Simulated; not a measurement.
# In2Nb2N8, r2SCAN: a self-consistent calculation at fixed positions

Program: an electronic-structure code (development build), plane waves with its own PAW datasets. The cell is a known structure type with other elements put in, then strained and with its atoms displaced. It was generated, and needn't be a real material.

## Input

Lengths are in Å, energies in eV and positions fractional. Keys for the starting density, mixing and convergence are left out.

```yaml
crystal:
  lattice:
    - [5.202027, -0.003895, 0.008523]
    - [-0.00437, 5.839025, 0.005815]
    - [-0.088426, 0.004944, 4.883604]
  atoms:
    - { symbol: In, position: [0.246645, 0.334337, 0.44756] }
    - { symbol: In, position: [0.809258, 0.668259, 0.530245] }
    - { symbol: Nb, position: [0.243956, 0.85408, 0.982268] }
    - { symbol: Nb, position: [0.787515, 0.167522, 0.989579] }
    - { symbol: "N", position: [0.896424, 0.383557, 0.216104] }
    - { symbol: "N", position: [0.573671, 0.360073, 0.749684] }
    - { symbol: "N", position: [0.103436, 0.637268, 0.732349] }
    - { symbol: "N", position: [0.401612, 0.634763, 0.26125] }
    - { symbol: "N", position: [0.446923, 0.080439, 0.20092] }
    - { symbol: "N", position: [0.084355, 0.078012, 0.764843] }
    - { symbol: "N", position: [0.573214, 0.899271, 0.801604] }
    - { symbol: "N", position: [0.933856, 0.880235, 0.223885] }
kpoints:
  mp_grid: { grid: [4, 3, 4], shift: [0.5, 0.0, 0.5] }
magnetization:
  spin_polarized: false
scf:
  occupations: { method: cold, width: 0.0145 }
  lower_state_search: "off"
hamiltonian:
  pseudopotentials: { kind: paw }
  xc: r2scan
basis:
  ecutwfc: 500
```

## Result

- Free energy: -23417.1831 eV per cell, -1951.4319 eV per atom (its zero depends on the PAW datasets)
- Energy extrapolated to zero smearing: -23417.1830 eV per cell
- Valence electrons: 92
- k-points at the start of the run: 24
- Spin: not polarised

Electrons near each atom are the smooth valence density's integral over a sphere (radii in Å: In 1.40, Nb 1.40, N 1.02). The spheres may overlap, only waves up to 11 Å⁻¹ are summed, and the values aren't ionic charges.

| Atom | Electrons |
|---|---|
| In 1 | 11.65 |
| In 2 | 12.04 |
| Nb 3 | 12.65 |
| Nb 4 | 12.46 |
| N 5 | 5.01 |
| N 6 | 4.68 |
| N 7 | 5.02 |
| N 8 | 4.62 |
| N 9 | 4.77 |
| N 10 | 4.99 |
| N 11 | 4.77 |
| N 12 | 4.82 |

Long-wave Fourier components of the smooth valence density, as its integral over the cell times exp(-iG·r), in electrons:

| h k l | d, Å | Re | Im |
|---|---|---|---|
| 0 1 0 | 5.839 | 3.51 | 1.06 |
| 1 0 0 | 5.201 | 6.02 | -1.48 |
| 0 0 1 | 4.884 | 3.80 | 0.48 |
| 1 -1 0 | 3.887 | -2.62 | -3.27 |
| 1 1 0 | 3.881 | 0.59 | 1.63 |
| 0 1 1 | 3.750 | 16.8 | 0.57 |
| 0 1 -1 | 3.743 | 23.5 | -3.86 |
| 1 0 -1 | 3.590 | 0.65 | 0.79 |
| 1 0 1 | 3.531 | -4.22 | 1.65 |
| 1 -1 -1 | 3.062 | -25.8 | 2.94 |
| 1 1 -1 | 3.055 | 23.8 | -7.89 |
| 1 1 1 | 3.022 | 23.4 | -2.79 |
| 1 -1 1 | 3.021 | -17.6 | 1.50 |
| 0 2 0 | 2.920 | -8.73 | 1.70 |

This state isn't known to be the ground state.
